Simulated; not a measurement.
# La2H4CoY, r2SCAN: a self-consistent calculation at fixed positions

Program: an electronic-structure code (development build), plane waves with its own PAW datasets. The cell is a stack of two films. It was generated, and needn't be a real material.

## Input

Lengths are in Å, energies in eV and positions fractional. Keys for the starting density, mixing and convergence are left out.

```yaml
crystal:
  lattice:
    - [3.660013, 0.008858, 0.004476]
    - [1.822335, -3.186615, 0.007043]
    - [0.012351, -0.01531, 10.209627]
  atoms:
    - { symbol: La, position: [0.061866, 0.071521, 0.177176] }
    - { symbol: La, position: [0.368889, 0.404582, 0.525928] }
    - { symbol: H, position: [0.382079, 0.381897, 0.277397] }
    - { symbol: H, position: [0.739429, 0.718266, 0.620287] }
    - { symbol: H, position: [0.711879, 0.727087, 0.085645] }
    - { symbol: H, position: [0.044746, 0.08732, 0.445119] }
    - { symbol: Co, position: [0.417904, 0.21803, 0.901645] }
    - { symbol: "Y", position: [0.779079, 0.551481, 0.771485] }
kpoints:
  mp_grid: { grid: [6, 6, 2], shift: [0.5, 0.0, 0.0] }
magnetization:
  spin_polarized: false
scf:
  occupations: { method: fermi_dirac, width: 0.0305 }
  lower_state_search: "off"
hamiltonian:
  pseudopotentials: { kind: paw }
  xc: r2scan
basis:
  ecutwfc: 500
```

## Result

- Free energy: -21583.9697 eV per cell, -2697.9962 eV per atom (its zero depends on the PAW datasets)
- Energy extrapolated to zero smearing: -21583.9625 eV per cell
- Valence electrons: 54
- k-points at the start of the run: 36
- Spin: not polarised

Electrons near each atom are the smooth valence density's integral over a sphere (radii in Å: La 1.40, H 0.66, Co 1.39, Y 1.40). The spheres may overlap, only waves up to 11 Å⁻¹ are summed, and the values aren't ionic charges.

| Atom | Electrons |
|---|---|
| La 1 | 8.24 |
| La 2 | 8.36 |
| H 3 | 0.70 |
| H 4 | 0.84 |
| H 5 | 0.68 |
| H 6 | 0.71 |
| Co 7 | 16.62 |
| Y 8 | 9.46 |

Long-wave Fourier components of the smooth valence density, as its integral over the cell times exp(-iG·r), in electrons:

| h k l | d, Å | Re | Im |
|---|---|---|---|
| 0 0 1 | 10.210 | 8.48 | 11.3 |
| 0 0 2 | 5.105 | -0.10 | 7.54 |
| 0 0 3 | 3.403 | -14.9 | 10.4 |
| 0 1 0 | 3.191 | -2.62 | -14.8 |
| 1 0 0 | 3.182 | -9.27 | -4.96 |
| 1 1 0 | 3.168 | -8.61 | 5.66 |
| 0 1 1 | 3.048 | 9.41 | -15.0 |
| 0 1 -1 | 3.043 | 2.17 | -0.76 |
| 1 0 1 | 3.038 | -8.40 | -10.7 |
| 1 0 -1 | 3.037 | -2.08 | 7.10 |
| 1 1 1 | 3.029 | -10.8 | -7.89 |
| 1 1 -1 | 3.023 | -3.37 | 12.4 |
| 0 1 2 | 2.709 | 12.3 | -5.55 |
| 0 1 -2 | 2.702 | -9.18 | -5.57 |

This state isn't known to be the ground state.
